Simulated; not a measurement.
# Ga4Cl4Te4, a composed functional: a self-consistent calculation at fixed positions

Program: an electronic-structure code (development build), plane waves with its own PAW datasets. The cell matches entry 7221395 of the Crystallography Open Database, at 1.007 times its volume per atom.

## Input

Lengths are in Å, energies in eV and positions fractional. Keys for the starting density, mixing and convergence are left out.

```yaml
crystal:
  lattice:
    - [5.86505681, 0.0, 0.0]
    - [0.0, 14.4982761, 0.0]
    - [0.0, 0.0, 4.09110764]
  atoms:
    - { symbol: Ga, position: [0.0208, 0.3135, 0.0] }
    - { symbol: Ga, position: [0.9792, 0.6865, 0.0] }
    - { symbol: Ga, position: [0.5208, 0.1865, 0.5] }
    - { symbol: Ga, position: [0.4792, 0.8135, 0.5] }
    - { symbol: Cl, position: [0.2636, 0.428, 0.0] }
    - { symbol: Cl, position: [0.7364, 0.572, 0.0] }
    - { symbol: Cl, position: [0.7636, 0.072, 0.5] }
    - { symbol: Cl, position: [0.2364, 0.928, 0.5] }
    - { symbol: Te, position: [0.245, 0.1563, 0.0] }
    - { symbol: Te, position: [0.755, 0.8437, 0.0] }
    - { symbol: Te, position: [0.745, 0.3437, 0.5] }
    - { symbol: Te, position: [0.255, 0.6563, 0.5] }
kpoints:
  mp_grid: { grid: [3, 2, 5], shift: [0.0, 0.0, 0.0] }
magnetization:
  spin_polarized: false
scf:
  occupations: { method: cold, width: 0.0643 }
hamiltonian:
  pseudopotentials: { kind: paw }
  xc:
    exchange: { pbe: { weight: 1.0, kappa: 1.296, mu: 0.1707 } }
    correlation: { pbe: 1.0 }
basis:
  ecutwfc: 420
```

## Result

- Free energy: -47103.6585 eV per cell, -3925.3049 eV per atom (its zero depends on the PAW datasets)
- Energy extrapolated to zero smearing: -47103.6585 eV per cell
- Valence electrons: 144
- k-points at the start of the run: 12
- Spin: not polarised

Electrons near each atom are the smooth valence density's integral over a sphere (radii in Å: Ga 1.40, Cl 1.28, Te 1.40). The spheres may overlap, only waves up to 11 Å⁻¹ are summed, and the values aren't ionic charges.

| Atom | Electrons |
|---|---|
| Ga 1 | 12.14 |
| Ga 2 | 12.14 |
| Ga 3 | 12.14 |
| Ga 4 | 12.14 |
| Cl 5 | 6.23 |
| Cl 6 | 6.23 |
| Cl 7 | 6.23 |
| Cl 8 | 6.23 |
| Te 9 | 14.16 |
| Te 10 | 14.16 |
| Te 11 | 14.16 |
| Te 12 | 14.16 |

Long-wave Fourier components of the smooth valence density, as its integral over the cell times exp(-iG·r), in electrons:

| h k l | d, Å | Re | Im |
|---|---|---|---|
| 0 2 0 | 7.249 | -39.8 | 0.00 |
| 1 1 0 | 5.437 | -14.7 | 0.00 |
| 1 -1 0 | 5.437 | -14.7 | 0.00 |
| 1 2 0 | 4.560 | -25.1 | 0.00 |
| 1 -2 0 | 4.560 | 25.1 | 0.00 |
| 0 1 1 | 3.937 | -7.36 | 0.00 |
| 0 1 -1 | 3.937 | -7.36 | 0.00 |
| 1 3 0 | 3.730 | 35.8 | 0.00 |
| 1 -3 0 | 3.730 | 35.8 | 0.00 |
| 0 4 0 | 3.625 | -35.6 | 0.00 |
| 1 0 1 | 3.355 | 37.9 | 0.00 |
| 1 0 -1 | 3.355 | 37.9 | 0.00 |
| 1 1 1 | 3.269 | -45.0 | 0.00 |
| 1 1 -1 | 3.269 | -45.0 | 0.00 |

This state isn't known to be the ground state.
